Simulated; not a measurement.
# F14I2, LDA: a self-consistent calculation at fixed positions

Program: an electronic-structure code (development build), plane waves with its own PAW datasets. The cell is a slab in vacuum. It was generated, and needn't be a real material.

## Input

Lengths are in Å, energies in eV and positions fractional. Keys for the starting density, mixing and convergence are left out.

```yaml
crystal:
  lattice:
    - [5.537245, 0.0, 0.0]
    - [0.053393, -8.804295, 0.0]
    - [0.0, 0.0, 21.72103037]
  atoms:
    - { symbol: F, position: [0.014431, 0.931069, 0.48927257] }
    - { symbol: F, position: [0.247945, 0.073223, 0.45112457] }
    - { symbol: F, position: [0.335893, 0.559538, 0.60867418] }
    - { symbol: F, position: [0.573758, 0.427861, 0.56824757] }
    - { symbol: I, position: [0.96288, 0.995885, 0.4097569] }
    - { symbol: I, position: [0.284906, 0.495673, 0.52617155] }
    - { symbol: F, position: [0.810857, 0.167232, 0.44883734] }
    - { symbol: F, position: [0.13488, 0.832666, 0.39132582] }
    - { symbol: F, position: [0.150359, 0.331842, 0.56701737] }
    - { symbol: F, position: [0.480783, 0.671482, 0.50889937] }
    - { symbol: F, position: [0.154648, 0.000182, 0.47859959] }
    - { symbol: F, position: [0.482965, 0.4942, 0.599327] }
    - { symbol: F, position: [0.795754, 0.886064, 0.47475227] }
    - { symbol: F, position: [0.24685, 0.11123, 0.3951128] }
    - { symbol: F, position: [0.133385, 0.612369, 0.59212366] }
    - { symbol: F, position: [0.569388, 0.378178, 0.51442196] }
kpoints:
  mp_grid: { grid: [3, 2, 1], shift: [0.5, 0.5, 0.0] }
magnetization:
  spin_polarized: false
scf:
  occupations: { method: fermi_dirac }
  lower_state_search: "off"
hamiltonian:
  pseudopotentials: { kind: paw }
  xc: lda
efield:
  axis: 3
  dipole_correction: true
  amplitude: -0.071
basis:
  ecutwfc: 420
```

## Result

- Free energy: -25689.7277 eV per cell, -1605.6080 eV per atom (its zero depends on the PAW datasets)
- Energy extrapolated to zero smearing: -25689.6602 eV per cell
- Valence electrons: 132
- k-points at the start of the run: 3
- Spin: not polarised

Electrons near each atom are the smooth valence density's integral over a sphere (radii in Å: F 0.96, I 1.40). The spheres may overlap, only waves up to 11 Å⁻¹ are summed, and the values aren't ionic charges.

| Atom | Electrons |
|---|---|
| F 1 | 9.02 |
| F 2 | 9.07 |
| F 3 | 9.15 |
| F 4 | 9.12 |
| I 5 | 17.17 |
| I 6 | 16.69 |
| F 7 | 6.73 |
| F 8 | 6.83 |
| F 9 | 6.77 |
| F 10 | 6.71 |
| F 11 | 10.27 |
| F 12 | 10.16 |
| F 13 | 7.16 |
| F 14 | 7.32 |
| F 15 | 7.31 |
| F 16 | 7.37 |

Long-wave Fourier components of the smooth valence density, as its integral over the cell times exp(-iG·r), in electrons:

| h k l | d, Å | Re | Im |
|---|---|---|---|
| 0 0 1 | 21.721 | -119 | -2.77 |
| 0 0 2 | 10.861 | 85.0 | 4.05 |
| 0 1 0 | 8.804 | 0.20 | -1.06 |
| 0 1 1 | 8.159 | -0.57 | -34.5 |
| 0 1 -1 | 8.159 | 0.78 | 37.7 |
| 0 0 3 | 7.240 | -42.9 | -3.30 |
| 0 1 2 | 6.839 | 0.11 | 58.2 |
| 0 1 -2 | 6.839 | -1.69 | -63.3 |
| 0 1 3 | 5.592 | 0.89 | -64.7 |
| 0 1 -3 | 5.592 | 1.79 | 70.2 |
| 1 0 0 | 5.537 | 9.84 | -32.9 |
| 0 0 4 | 5.430 | 6.71 | 1.28 |
| 1 0 1 | 5.365 | -3.48 | 10.9 |
| 1 0 -1 | 5.365 | -12.3 | 45.5 |

This state isn't known to be the ground state.
